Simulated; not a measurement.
# ThF6Rb2, LDA: a self-consistent calculation at fixed positions

Program: an electronic-structure code (development build), plane waves with its own PAW datasets. The cell is a known structure type with other elements put in, then strained and with its atoms displaced. It was generated, and needn't be a real material.

## Input

Lengths are in Å, energies in eV and positions fractional. Keys for the starting density, mixing and convergence are left out.

```yaml
crystal:
  lattice:
    - [3.337334, 5.623777, 0.014285]
    - [-3.182925, 5.534628, 0.089947]
    - [-0.059137, 0.047035, 5.154586]
  atoms:
    - { symbol: Th, position: [0.013281, 0.000401, 0.004098] }
    - { symbol: F, position: [0.185941, 0.674262, 0.208041] }
    - { symbol: F, position: [0.169914, 0.171102, 0.202719] }
    - { symbol: F, position: [0.696213, 0.150134, 0.196388] }
    - { symbol: F, position: [0.844691, 0.328032, 0.810665] }
    - { symbol: F, position: [0.322382, 0.837974, 0.807379] }
    - { symbol: F, position: [0.828976, 0.841198, 0.815283] }
    - { symbol: Rb, position: [0.335766, 0.335692, 0.698851] }
    - { symbol: Rb, position: [0.665796, 0.669011, 0.305448] }
kpoints:
  mp_grid: { grid: [3, 3, 4], shift: [0.0, 0.0, 0.5] }
magnetization:
  spin_polarized: false
scf:
  occupations: { method: fermi_dirac, width: 0.0261 }
  lower_state_search: "off"
hamiltonian:
  pseudopotentials: { kind: paw }
  xc: lda
basis:
  ecutwfc: 420
```

## Result

- Free energy: -23989.3765 eV per cell, -2665.4863 eV per atom (its zero depends on the PAW datasets)
- Energy extrapolated to zero smearing: -23989.3765 eV per cell
- Valence electrons: 72
- k-points at the start of the run: 18
- Spin: not polarised

Electrons near each atom are the smooth valence density's integral over a sphere (radii in Å: Th 1.40, F 0.96, Rb 1.40). The spheres may overlap, only waves up to 11 Å⁻¹ are summed, and the values aren't ionic charges.

| Atom | Electrons |
|---|---|
| Th 1 | 9.35 |
| F 2 | 6.74 |
| F 3 | 6.73 |
| F 4 | 6.74 |
| F 5 | 6.75 |
| F 6 | 6.76 |
| F 7 | 6.71 |
| Rb 8 | 7.41 |
| Rb 9 | 7.41 |

Long-wave Fourier components of the smooth valence density, as its integral over the cell times exp(-iG·r), in electrons:

| h k l | d, Å | Re | Im |
|---|---|---|---|
| 1 0 0 | 5.696 | 8.87 | -0.92 |
| 1 1 0 | 5.577 | 9.32 | -1.22 |
| 0 1 0 | 5.560 | 9.36 | 0.15 |
| 0 0 1 | 5.153 | 16.7 | -0.70 |
| 1 0 -1 | 3.842 | 10.9 | 0.44 |
| 0 1 1 | 3.836 | 9.91 | -0.47 |
| 1 1 1 | 3.821 | 10.3 | -1.63 |
| 1 0 1 | 3.801 | 8.87 | 0.28 |
| 1 1 -1 | 3.749 | 9.03 | 0.18 |
| 0 1 -1 | 3.725 | 10.6 | 0.31 |
| 2 1 0 | 3.269 | 2.26 | -2.04 |
| 1 -1 0 | 3.259 | 2.64 | 2.31 |
| 1 2 0 | 3.191 | 2.21 | 1.58 |
| 2 0 0 | 2.848 | -19.2 | 1.38 |

This state isn't known to be the ground state.
